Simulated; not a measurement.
# In4Al4Ca2, r2SCAN: a self-consistent calculation at fixed positions

Program: an electronic-structure code (development build), plane waves with its own PAW datasets. The cell is a known structure type with other elements put in, then strained and with its atoms displaced. It was generated, and needn't be a real material.

## Input

Lengths are in Å, energies in eV and positions fractional. Keys for the starting density, mixing and convergence are left out.

```yaml
crystal:
  lattice:
    - [4.021843, -0.013944, 0.020393]
    - [-2.022997, 3.497287, -0.001515]
    - [0.087142, 0.042835, 17.270192]
  atoms:
    - { symbol: In, position: [0.276704, 0.65093, 0.166196] }
    - { symbol: In, position: [0.678928, 0.387098, 0.680662] }
    - { symbol: In, position: [0.361804, 0.664105, 0.326712] }
    - { symbol: In, position: [0.720183, 0.358061, 0.818849] }
    - { symbol: Al, position: [0.355445, 0.674757, 0.601231] }
    - { symbol: Al, position: [0.663194, 0.329993, 0.098872] }
    - { symbol: Al, position: [0.353669, 0.658992, 0.906262] }
    - { symbol: Al, position: [0.633568, 0.289895, 0.392913] }
    - { symbol: Ca, position: [0.963848, 0.007187, 0.999805] }
    - { symbol: Ca, position: [0.002513, 0.027826, 0.50596] }
kpoints:
  mp_grid: { grid: [5, 5, 1], shift: [0.0, 0.5, 0.5] }
magnetization:
  spin_polarized: false
scf:
  occupations: { method: fermi_dirac }
  lower_state_search: "off"
hamiltonian:
  pseudopotentials: { kind: paw }
  xc: r2scan
basis:
  ecutwfc: 500
```

## Result

- Free energy: -28247.6051 eV per cell, -2824.7605 eV per atom (its zero depends on the PAW datasets)
- Energy extrapolated to zero smearing: -28247.4980 eV per cell
- Valence electrons: 84
- k-points at the start of the run: 13
- Spin: not polarised

Electrons near each atom are the smooth valence density's integral over a sphere (radii in Å: In 1.40, Al 1.40, Ca 1.40). The spheres may overlap, only waves up to 11 Å⁻¹ are summed, and the values aren't ionic charges.

| Atom | Electrons |
|---|---|
| In 1 | 11.64 |
| In 2 | 11.71 |
| In 3 | 11.63 |
| In 4 | 11.65 |
| Al 5 | 2.15 |
| Al 6 | 2.23 |
| Al 7 | 2.08 |
| Al 8 | 2.18 |
| Ca 9 | 8.64 |
| Ca 10 | 8.57 |

Long-wave Fourier components of the smooth valence density, as its integral over the cell times exp(-iG·r), in electrons:

| h k l | d, Å | Re | Im |
|---|---|---|---|
| 0 0 1 | 17.269 | 0.64 | 1.03 |
| 0 0 2 | 8.635 | -7.10 | -1.31 |
| 0 0 3 | 5.756 | 0.57 | -3.46 |
| 0 0 4 | 4.317 | -1.54 | -1.86 |
| 1 -1 0 | 3.495 | -5.84 | 2.23 |
| 0 1 0 | 3.490 | -10.3 | 0.58 |
| 1 0 0 | 3.474 | -1.90 | 2.48 |
| 0 0 5 | 3.454 | -1.33 | 5.64 |
| 1 -1 1 | 3.430 | 20.5 | 1.75 |
| 0 1 1 | 3.424 | 21.4 | -1.97 |
| 1 -1 -1 | 3.422 | -26.9 | -0.29 |
| 0 1 -1 | 3.418 | -21.7 | 2.90 |
| 1 0 1 | 3.413 | -23.0 | 2.21 |
| 1 0 -1 | 3.399 | 28.3 | -0.91 |

This state isn't known to be the ground state.
